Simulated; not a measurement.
# U2Si2Au2, PBE: a self-consistent calculation at fixed positions

Program: an electronic-structure code (development build), plane waves with its own PAW datasets. The cell matches entry 7209397 of the Crystallography Open Database, at 1.002 times its volume per atom.

## Input

Lengths are in Å, energies in eV and positions fractional. Keys for the starting density, mixing and convergence are left out.

```yaml
crystal:
  lattice:
    - [8.39541983, 0.0, 0.0]
    - [-2.09885496, 3.63532686, 0.0]
    - [0.0, 0.0, 3.97456586]
  atoms:
    - { symbol: U, position: [0.0, 0.0, 0.0] }
    - { symbol: U, position: [0.5, 0.0, 0.0] }
    - { symbol: Si, position: [0.16665, 0.6667, 0.5] }
    - { symbol: Si, position: [0.66665, 0.6667, 0.5] }
    - { symbol: Au, position: [0.33335, 0.3333, 0.5] }
    - { symbol: Au, position: [0.83335, 0.3333, 0.5] }
kpoints:
  mp_grid: { grid: [3, 5, 5], shift: [0.5, 0.0, 0.0] }
magnetization:
  spin_polarized: true
scf:
  occupations: { method: fermi_dirac }
hamiltonian:
  pseudopotentials: { kind: paw }
  xc: pbe
basis:
  ecutwfc: 420
```

## Result

- Free energy: -55752.9008 eV per cell, -9292.1501 eV per atom (its zero depends on the PAW datasets)
- Energy extrapolated to zero smearing: -55752.6721 eV per cell
- Valence electrons: 74
- k-points at the start of the run: 38 (the crystal's symmetry wasn't imposed)
- Spin: collinear
- Total spin moment of the cell: about 0.0 μB

Electrons near each atom are the smooth valence density's integral over a sphere (radii in Å: U 1.40, Si 1.40, Au 1.40). The spheres may overlap, only waves up to 11 Å⁻¹ are summed, and the values aren't ionic charges. The spin moments are the program's own, from other spheres that don't overlap.

| Atom | Electrons | Spin moment, μB |
|---|---|---|
| U 1 | 10.84 | -2.11 |
| U 2 | 10.84 | 2.11 |
| Si 3 | 3.73 | 0.01 |
| Si 4 | 3.73 | -0.01 |
| Au 5 | 18.23 | 0.01 |
| Au 6 | 18.23 | -0.01 |

Long-wave Fourier components of the smooth valence density, as the integral over the cell of the density times exp(-iG·r), in electrons:

| h k l | d, Å | Re | Im |
|---|---|---|---|
| 0 0 1 | 3.975 | -16.4 | 0.00 |
| 0 1 0 | 3.635 | -0.92 | -20.4 |
| 2 -1 0 | 3.635 | -0.94 | -20.4 |
| 2 0 0 | 3.635 | -0.91 | 20.4 |
| 0 1 1 | 2.683 | 20.0 | 16.8 |
| 0 1 -1 | 2.683 | 20.0 | 16.8 |
| 2 -1 1 | 2.683 | 20.0 | 16.8 |
| 2 -1 -1 | 2.683 | 20.0 | 16.8 |
| 2 0 1 | 2.683 | 20.0 | -16.8 |
| 2 0 -1 | 2.683 | 20.0 | -16.8 |
| 2 -2 0 | 2.099 | 20.2 | -0.01 |
| 2 1 0 | 2.099 | 20.2 | 0.00 |
| 4 -1 0 | 2.099 | 20.2 | -0.01 |
| 0 0 2 | 1.987 | 17.7 | 0.00 |

This state isn't known to be the ground state. An open f shell has many self-consistent states, and a run often ends in a higher one.
